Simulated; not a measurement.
# Sr2RuO4, PBE +U: a self-consistent calculation at fixed positions

Program: an electronic-structure code (development build), plane waves with its own PAW datasets. The cell is strained, with displaced atoms. It was generated, and needn't be a real material.

## Input

Lengths are in Å, energies in eV and positions fractional. Keys for the starting density, mixing and convergence are left out.

```yaml
crystal:
  lattice:
    - [-0.021313, 3.897967, 0.020078]
    - [3.935438, -0.021313, -0.008759]
    - [1.971432, 1.905386, -6.459864]
  atoms:
    - { symbol: Sr, position: [0.346898, 0.36948, 0.293108] }
    - { symbol: Sr, position: [0.667786, 0.665905, 0.693039] }
    - { symbol: Ru, position: [0.998624, 0.016961, 0.001578] }
    - { symbol: O, position: [0.503519, 0.003471, 0.993545] }
    - { symbol: O, position: [0.007207, 0.510269, 0.984599] }
    - { symbol: O, position: [0.184574, 0.183153, 0.664713] }
    - { symbol: O, position: [0.853418, 0.827976, 0.334827] }
kpoints:
  mp_grid: { grid: [5, 5, 3], shift: [0.5, 0.5, 0.0] }
magnetization:
  spin_polarized: true
scf:
  occupations: { method: fermi_dirac, width: 0.1423 }
hamiltonian:
  pseudopotentials: { kind: paw }
  xc: pbe
  hubbard:
    projectors: all-electron-ortho-atomic
    sites: [{ species: Ru, l: d, u_eff: 3.75 }]
    double_counting: amf
basis:
  ecutwfc: 420
```

## Result

- Free energy: -15242.3474 eV per cell, -2177.4782 eV per atom (its zero depends on the PAW datasets)
- Energy extrapolated to zero smearing: -15242.2938 eV per cell
- Valence electrons: 60
- k-points at the start of the run: 38
- Spin: collinear
- Total spin moment of the cell: about 0.1 μB

Electrons near each atom are the smooth valence density's integral over a sphere (radii in Å: Sr 1.40, Ru 1.40, O 0.95). The spheres may overlap, only waves up to 11 Å⁻¹ are summed, and the values aren't ionic charges. The spin moments are the program's own, from other spheres that don't overlap.

| Atom | Electrons | Spin moment, μB |
|---|---|---|
| Sr 1 | 8.08 | 0.00 |
| Sr 2 | 8.11 | 0.00 |
| Ru 3 | 15.57 | 0.05 |
| O 4 | 5.75 | -0.03 |
| O 5 | 5.74 | -0.03 |
| O 6 | 5.60 | 0.04 |
| O 7 | 5.62 | 0.04 |

Eigenvalues of the Hubbard occupation matrices (spin up; spin down):

- Ru 3 4d: 0.38 0.41 0.47 0.94 0.98; 0.38 0.40 0.42 0.93 0.97

Long-wave Fourier components of the smooth valence density, as its integral over the cell times exp(-iG·r), in electrons:

| h k l | d, Å | Re | Im |
|---|---|---|---|
| 0 0 1 | 6.465 | 14.5 | 0.45 |
| 0 1 1 | 3.769 | 9.94 | -1.11 |
| 0 1 0 | 3.760 | 8.63 | -0.34 |
| 1 0 0 | 3.742 | 10.0 | -0.35 |
| 1 0 1 | 3.721 | 8.55 | -0.41 |
| 0 0 2 | 3.233 | 6.51 | 0.32 |
| 0 1 2 | 2.913 | 8.78 | -1.41 |
| 1 0 -1 | 2.906 | 8.95 | 0.14 |
| 0 1 -1 | 2.900 | 8.65 | -1.42 |
| 1 0 2 | 2.876 | 8.45 | 1.65 |
| 1 -1 0 | 2.784 | 17.3 | 0.77 |
| 1 1 1 | 2.754 | 16.9 | -3.12 |
| 1 -1 -1 | 2.567 | -6.37 | 1.75 |
| 1 -1 1 | 2.548 | -6.24 | 0.42 |

This state isn't known to be the ground state.
